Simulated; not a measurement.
# Ge4La4, PBE: a self-consistent calculation at fixed positions

Program: an electronic-structure code (development build), plane waves with its own PAW datasets. The cell is strained, with displaced atoms. It was generated, and needn't be a real material.

## Input

Lengths are in Å, energies in eV and positions fractional. Keys for the starting density, mixing and convergence are left out.

```yaml
crystal:
  lattice:
    - [4.609218, -0.154149, 0.032496]
    - [2.537337, -7.009988, -0.039661]
    - [-0.048078, -0.054789, -6.696947]
  atoms:
    - { symbol: Ge, position: [0.386837, 0.202984, 0.457694] }
    - { symbol: Ge, position: [0.607474, 0.795925, 0.924893] }
    - { symbol: Ge, position: [0.601554, 0.787692, 0.560198] }
    - { symbol: Ge, position: [0.384586, 0.197446, 0.057482] }
    - { symbol: La, position: [0.022126, 0.898745, 0.251821] }
    - { symbol: La, position: [0.977625, 0.083271, 0.729225] }
    - { symbol: La, position: [0.235702, 0.557865, 0.792992] }
    - { symbol: La, position: [0.762302, 0.428604, 0.239873] }
kpoints:
  mp_grid: { grid: [4, 3, 3], shift: [0.0, 0.5, 0.5] }
magnetization:
  spin_polarized: false
scf:
  occupations: { method: fermi_dirac }
  lower_state_search: "off"
hamiltonian:
  pseudopotentials: { kind: paw }
  xc: pbe
basis:
  ecutwfc: 420
```

## Result

- Free energy: -42186.5122 eV per cell, -5273.3140 eV per atom (its zero depends on the PAW datasets)
- Energy extrapolated to zero smearing: -42186.4235 eV per cell
- Valence electrons: 100
- k-points at the start of the run: 19
- Spin: not polarised

Electrons near each atom are the smooth valence density's integral over a sphere (radii in Å: Ge 1.40, La 1.40). The spheres may overlap, only waves up to 11 Å⁻¹ are summed, and the values aren't ionic charges.

| Atom | Electrons |
|---|---|
| Ge 1 | 12.95 |
| Ge 2 | 13.07 |
| Ge 3 | 13.00 |
| Ge 4 | 12.97 |
| La 5 | 8.25 |
| La 6 | 8.28 |
| La 7 | 8.29 |
| La 8 | 8.28 |

Long-wave Fourier components of the smooth valence density, as its integral over the cell times exp(-iG·r), in electrons:

| h k l | d, Å | Re | Im |
|---|---|---|---|
| 0 1 0 | 6.920 | 13.2 | 0.49 |
| 0 0 1 | 6.696 | 0.78 | 2.32 |
| 0 1 1 | 4.853 | -16.7 | 1.47 |
| 0 1 -1 | 4.772 | 11.9 | 0.09 |
| 1 1 0 | 4.457 | -22.2 | -1.23 |
| 1 0 0 | 4.281 | -21.6 | -1.10 |
| 1 1 -1 | 3.726 | -3.64 | 3.41 |
| 1 1 1 | 3.695 | 2.86 | -0.02 |
| 1 0 -1 | 3.639 | 1.06 | 0.96 |
| 1 0 1 | 3.576 | -0.60 | -3.00 |
| 0 2 0 | 3.460 | -24.5 | -0.77 |
| 1 2 0 | 3.373 | 11.2 | 1.01 |
| 0 0 2 | 3.348 | 12.3 | 0.41 |
| 1 -1 0 | 3.154 | 18.0 | -0.10 |

This state isn't known to be the ground state.
